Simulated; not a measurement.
# Si2CeNi2, PBE: a self-consistent calculation at fixed positions

Program: an electronic-structure code (development build), plane waves with its own PAW datasets. The cell is a known structure type with other elements put in, then strained and with its atoms displaced. It was generated, and needn't be a real material.

## Input

Lengths are in Å, energies in eV and positions fractional. Keys for the starting density, mixing and convergence are left out.

```yaml
crystal:
  lattice:
    - [0.058798, 3.884751, -0.057183]
    - [3.844508, 0.058798, 0.007941]
    - [1.941848, 2.042387, -4.908748]
  atoms:
    - { symbol: Si, position: [0.38925, 0.336847, 0.284541] }
    - { symbol: Si, position: [0.625971, 0.640821, 0.752924] }
    - { symbol: Ce, position: [0.002656, 0.045706, 0.011292] }
    - { symbol: Ni, position: [0.730664, 0.252224, 0.497404] }
    - { symbol: Ni, position: [0.272752, 0.768284, 0.488953] }
kpoints:
  mp_grid: { grid: [5, 5, 4], shift: [0.0, 0.0, 0.5] }
magnetization:
  spin_polarized: false
scf:
  occupations: { method: fermi_dirac }
  lower_state_search: "off"
hamiltonian:
  pseudopotentials: { kind: paw }
  xc: pbe
basis:
  ecutwfc: 420
```

## Result

- Free energy: -19529.7477 eV per cell, -3905.9495 eV per atom (its zero depends on the PAW datasets)
- Energy extrapolated to zero smearing: -19529.6536 eV per cell
- Valence electrons: 56
- k-points at the start of the run: 50
- Spin: not polarised

Electrons near each atom are the smooth valence density's integral over a sphere (radii in Å: Si 1.40, Ce 1.40, Ni 1.38). The spheres may overlap, only waves up to 11 Å⁻¹ are summed, and the values aren't ionic charges.

| Atom | Electrons |
|---|---|
| Si 1 | 4.32 |
| Si 2 | 3.77 |
| Ce 3 | 9.48 |
| Ni 4 | 18.29 |
| Ni 5 | 18.29 |

Long-wave Fourier components of the smooth valence density, as its integral over the cell times exp(-iG·r), in electrons:

| h k l | d, Å | Re | Im |
|---|---|---|---|
| 0 0 1 | 4.883 | -24.5 | -1.91 |
| 1 0 1 | 3.644 | 7.19 | -0.07 |
| 0 1 0 | 3.582 | 5.30 | -1.97 |
| 1 0 0 | 3.572 | -0.41 | 0.07 |
| 0 1 1 | 3.570 | 2.33 | -2.00 |
| 1 1 1 | 2.774 | -20.6 | -0.75 |
| 1 -1 0 | 2.691 | -20.7 | -0.64 |
| 1 0 2 | 2.531 | 2.18 | -0.96 |
| 0 1 -1 | 2.490 | 2.04 | -0.27 |
| 0 1 2 | 2.478 | 3.45 | -1.39 |
| 1 0 -1 | 2.459 | 7.58 | -0.01 |
| 0 0 2 | 2.441 | 25.9 | 1.96 |
| 1 1 2 | 2.430 | 26.5 | -0.93 |
| 1 1 0 | 2.394 | 25.9 | -2.56 |

This state isn't known to be the ground state.
